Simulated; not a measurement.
# HgFe3N, a composed functional: a self-consistent calculation at fixed positions

Program: an electronic-structure code (development build), plane waves with its own PAW datasets. The cell is a known structure type with other elements put in, then strained and with its atoms displaced. It was generated, and needn't be a real material.

## Input

Lengths are in Å, energies in eV and positions fractional. Keys for the starting density, mixing and convergence are left out.

```yaml
crystal:
  lattice:
    - [4.033791, -0.167468, -0.066066]
    - [-0.167468, 4.0676, -0.013208]
    - [-0.066066, -0.013208, 3.976209]
  atoms:
    - { symbol: Hg, position: [0.990628, 0.98649, 0.002245] }
    - { symbol: Fe, position: [0.99146, 0.499298, 0.491973], spin: 4.0 }
    - { symbol: Fe, position: [0.495198, 0.002881, 0.496437], spin: 4.0 }
    - { symbol: Fe, position: [0.495833, 0.500094, 0.005575], spin: 4.0 }
    - { symbol: "N", position: [0.5048, 0.496186, 0.502148] }
kpoints:
  mp_grid: { grid: [3, 3, 3], shift: [0, 0, 0] }
magnetization:
  spin_polarized: true
scf:
  occupations: { method: cold, width: 0.014 }
  lower_state_search: full
hamiltonian:
  pseudopotentials: { kind: paw }
  xc: { exchange: pbesol, correlation: pbesol, exx: { coeff: 0.158 } }
basis:
  ecutwfc: 420
```

## Result

The hybrid ran on the mesh above. Its free energy and density were then corrected to a 5×5×5 mesh, by adding the change that a PBEsol run showed between the two meshes.

- Free energy: -27433.6006 eV per cell, -5486.7201 eV per atom (its zero depends on the PAW datasets)
- Valence electrons: 73
- Spin: collinear
- Total spin moment of the cell: about 8.9 μB

Electrons near each atom are the smooth valence density's integral over a sphere (radii in Å: Hg 1.40, Fe 1.40, N 1.02). The spheres may overlap, only waves up to 11 Å⁻¹ are summed, and the values aren't ionic charges. The spin moments are the program's own, from other spheres that don't overlap.

| Atom | Electrons | Spin moment, μB |
|---|---|---|
| Hg 1 | 18.81 | 0.02 |
| Fe 2 | 15.71 | 2.82 |
| Fe 3 | 15.64 | 2.96 |
| Fe 4 | 15.77 | 2.78 |
| N 5 | 5.02 | 0.03 |

Long-wave Fourier components of the smooth valence density, as its integral over the cell times exp(-iG·r), in electrons:

| h k l | d, Å | Re | Im |
|---|---|---|---|
| 0 1 0 | 4.057 | -1.89 | 0.91 |
| 1 0 0 | 4.022 | -1.83 | 0.99 |
| 0 0 1 | 3.974 | -1.80 | -1.57 |
| 1 -1 0 | 2.982 | 4.42 | -1.32 |
| 1 0 -1 | 2.875 | 4.12 | 0.18 |
| 0 1 -1 | 2.851 | 4.04 | 0.86 |
| 0 1 1 | 2.827 | 3.99 | 1.83 |
| 1 0 1 | 2.781 | 3.95 | -0.08 |
| 1 1 0 | 2.745 | 3.75 | 1.14 |
| 1 -1 -1 | 2.407 | 36.8 | 0.85 |
| 1 -1 1 | 2.365 | 36.1 | 1.37 |
| 1 1 -1 | 2.289 | 35.0 | 2.00 |
| 1 1 1 | 2.229 | 34.1 | 2.45 |
| 0 2 0 | 2.029 | 35.4 | 1.18 |

This state isn't known to be the ground state.
